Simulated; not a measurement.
# Pt2Si2Tm, HSE06: a self-consistent calculation at fixed positions

Program: an electronic-structure code (development build), plane waves with its own PAW datasets. The cell matches entry 1538202 of the Crystallography Open Database, at 1.021 times its volume per atom.

## Input

Lengths are in Å, energies in eV and positions fractional. Keys for the starting density, mixing and convergence are left out.

```yaml
crystal:
  lattice:
    - [0.0, 4.147852, 0.0]
    - [4.147852, 0.0, 0.0]
    - [2.073926, 2.073926, -4.963478]
  atoms:
    - { symbol: Pt, position: [0.75, 0.25, 0.5] }
    - { symbol: Pt, position: [0.25, 0.75, 0.5] }
    - { symbol: Si, position: [0.37, 0.37, 0.26] }
    - { symbol: Si, position: [0.63, 0.63, 0.74] }
    - { symbol: Tm, position: [0.0, 0.0, 0.0] }
kpoints:
  mp_grid: { grid: [3, 3, 2], shift: [0, 0, 0] }
magnetization:
  spin_polarized: false
scf:
  occupations: { method: fermi_dirac }
hamiltonian:
  pseudopotentials: { kind: paw }
  xc: hse06
basis:
  ecutwfc: 420
```

## Result

The hybrid ran on the mesh above. Its free energy and density were then corrected to a 5×5×4 mesh, by adding the change that a PBE run showed between the two meshes.

- Free energy: -39236.9063 eV per cell, -7847.3813 eV per atom (its zero depends on the PAW datasets)
- Valence electrons: 67
- k-points at the start of the run: 8
- Spin: not polarised

Electrons near each atom are the smooth valence density's integral over a sphere (radii in Å: Pt 1.40, Si 1.40, Tm 1.40). The spheres may overlap, only waves up to 11 Å⁻¹ are summed, and the values aren't ionic charges.

| Atom | Electrons |
|---|---|
| Pt 1 | 17.41 |
| Pt 2 | 17.41 |
| Si 3 | 3.93 |
| Si 4 | 3.93 |
| Tm 5 | 20.71 |

Long-wave Fourier components of the smooth valence density, as its integral over the cell times exp(-iG·r), in electrons:

| h k l | d, Å | Re | Im |
|---|---|---|---|
| 0 0 1 | 4.963 | -10.5 | 0.00 |
| 0 1 0 | 3.827 | 15.2 | 0.00 |
| 0 1 1 | 3.827 | 15.2 | 0.00 |
| 1 0 0 | 3.827 | 15.2 | 0.00 |
| 1 0 1 | 3.827 | 15.2 | 0.00 |
| 1 1 1 | 2.933 | -3.96 | 0.00 |
| 1 -1 0 | 2.933 | -3.95 | 0.00 |
| 0 1 2 | 2.587 | 15.2 | 0.00 |
| 0 1 -1 | 2.587 | 15.2 | 0.00 |
| 1 0 2 | 2.587 | 15.2 | 0.00 |
| 1 0 -1 | 2.587 | 15.2 | 0.00 |
| 1 1 0 | 2.525 | 32.0 | 0.00 |
| 1 1 2 | 2.525 | 32.0 | 0.00 |
| 1 -1 1 | 2.525 | 32.0 | 0.00 |

A later search on this cell and these settings reached a lower state, so the state above isn't the ground state.
